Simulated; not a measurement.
# F6CrCs2, r2SCAN with spin-orbit coupling: a self-consistent calculation at fixed positions

Program: an electronic-structure code (development build), plane waves with its own PAW datasets. The cell matches entry 1541456 of the Crystallography Open Database, at 0.978 times its volume per atom.

## Input

Lengths are in Å, energies in eV and positions fractional. Keys for the starting density, mixing and convergence are left out.

```yaml
crystal:
  lattice:
    - [0.0, 4.476965, 4.476965]
    - [4.476965, 0.0, 4.476965]
    - [4.476965, 4.476965, 0.0]
  atoms:
    - { symbol: F, position: [0.808, 0.192, 0.192] }
    - { symbol: F, position: [0.192, 0.808, 0.192] }
    - { symbol: F, position: [0.192, 0.808, 0.808] }
    - { symbol: F, position: [0.808, 0.192, 0.808] }
    - { symbol: F, position: [0.192, 0.192, 0.808] }
    - { symbol: F, position: [0.808, 0.808, 0.192] }
    - { symbol: Cr, position: [0.0, 0.0, 0.0] }
    - { symbol: Cs, position: [0.25, 0.25, 0.25] }
    - { symbol: Cs, position: [0.75, 0.75, 0.75] }
kpoints:
  mp_grid: { grid: [4, 4, 4], shift: [0.0, 0.0, 0.0] }
magnetization:
  noncollinear: true
  spin_orbit: true
scf:
  occupations: { method: fermi_dirac }
hamiltonian:
  pseudopotentials: { kind: paw_fr }
  xc: r2scan
basis:
  ecutwfc: 500
```

## Result

- Free energy: -19593.6923 eV per cell, -2177.0769 eV per atom (its zero depends on the PAW datasets)
- Energy extrapolated to zero smearing: -19593.5057 eV per cell
- Valence electrons: 74
- k-points at the start of the run: 8
- Spin: spinor wavefunctions, with every site's spin moment under 0.01 μB

Electrons near each atom are the smooth valence density's integral over a sphere (radii in Å: F 0.96, Cr 1.40, Cs 1.40). The spheres may overlap, only waves up to 11 Å⁻¹ are summed, and the values aren't ionic charges.

| Atom | Electrons |
|---|---|
| F 1 | 6.81 |
| F 2 | 6.81 |
| F 3 | 6.81 |
| F 4 | 6.81 |
| F 5 | 6.81 |
| F 6 | 6.81 |
| Cr 7 | 17.38 |
| Cs 8 | 6.68 |
| Cs 9 | 6.68 |

Long-wave Fourier components of the smooth valence density, as its integral over the cell times exp(-iG·r), in electrons:

| h k l | d, Å | Re | Im |
|---|---|---|---|
| 0 0 1 | 5.170 | 25.6 | 0.00 |
| 0 1 0 | 5.170 | 25.6 | 0.00 |
| 1 0 0 | 5.170 | 25.6 | 0.00 |
| 1 1 1 | 5.170 | 25.6 | 0.00 |
| 0 1 1 | 4.477 | 16.6 | 0.00 |
| 1 0 1 | 4.477 | 16.6 | 0.00 |
| 1 1 0 | 4.477 | 16.6 | 0.00 |
| 0 1 -1 | 3.166 | 10.5 | 0.00 |
| 1 0 -1 | 3.166 | 10.5 | 0.00 |
| 1 1 2 | 3.166 | 10.5 | 0.00 |
| 1 2 1 | 3.166 | 10.5 | 0.00 |
| 1 -1 0 | 3.166 | 10.5 | 0.00 |
| 2 1 1 | 3.166 | 10.5 | 0.00 |
| 0 1 2 | 2.700 | 6.68 | 0.00 |

This state isn't known to be the ground state.
